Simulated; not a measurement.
# S2CrCu, r2SCAN: a self-consistent calculation at fixed positions

Program: an electronic-structure code (development build), plane waves with its own PAW datasets. The cell matches entry 1537383 of the Crystallography Open Database, at 0.983 times its volume per atom.

## Input

Lengths are in Å, energies in eV and positions fractional. Keys for the starting density, mixing and convergence are left out.

```yaml
crystal:
  lattice:
    - [1.736178, 3.007147, 0.0]
    - [-1.736178, 3.007147, 0.0]
    - [-1.736178, 1.002379, 6.254615]
  atoms:
    - { symbol: S, position: [0.26, 0.48, 0.78] }
    - { symbol: Cr, position: [0.86, 0.28, 0.58] }
    - { symbol: S, position: [0.13, 0.74, 0.39] }
    - { symbol: Cu, position: [0.0, 0.0, 0.0] }
kpoints:
  mp_grid: { grid: [6, 6, 3], shift: [0.0, 0.5, 0.0] }
magnetization:
  spin_polarized: false
scf:
  occupations: { method: fermi_dirac }
  lower_state_search: "off"
hamiltonian:
  pseudopotentials: { kind: paw }
  xc: r2scan
basis:
  ecutwfc: 500
```

## Result

- Free energy: -11826.2232 eV per cell, -2956.5558 eV per atom (its zero depends on the PAW datasets)
- Energy extrapolated to zero smearing: -11826.1793 eV per cell
- Valence electrons: 45
- k-points at the start of the run: 33
- Spin: not polarised

Electrons near each atom are the smooth valence density's integral over a sphere (radii in Å: S 1.32, Cr 1.40, Cu 1.40). The spheres may overlap, only waves up to 11 Å⁻¹ are summed, and the values aren't ionic charges.

| Atom | Electrons |
|---|---|
| S 1 | 5.66 |
| Cr 2 | 13.80 |
| S 3 | 5.56 |
| Cu 4 | 18.43 |

Long-wave Fourier components of the smooth valence density, as its integral over the cell times exp(-iG·r), in electrons:

| h k l | d, Å | Re | Im |
|---|---|---|---|
| 0 0 1 | 6.255 | 3.81 | 7.70 |
| 0 0 2 | 3.127 | 17.9 | -4.33 |
| 0 1 1 | 2.969 | 22.1 | 2.77 |
| 1 0 0 | 2.969 | 22.1 | 2.78 |
| 1 1 0 | 2.969 | 22.1 | -2.78 |
| 0 1 0 | 2.864 | 10.0 | -6.88 |
| 1 1 1 | 2.864 | 10.0 | 6.88 |
| 1 0 -1 | 2.864 | 10.0 | -6.88 |
| 0 1 2 | 2.532 | 5.67 | -3.25 |
| 1 1 -1 | 2.532 | 5.66 | 3.25 |
| 1 0 1 | 2.532 | 5.66 | -3.25 |
| 1 1 2 | 2.347 | 9.10 | -7.52 |
| 0 1 -1 | 2.347 | 9.10 | 7.52 |
| 1 0 -2 | 2.347 | 9.10 | 7.52 |

This state isn't known to be the ground state.
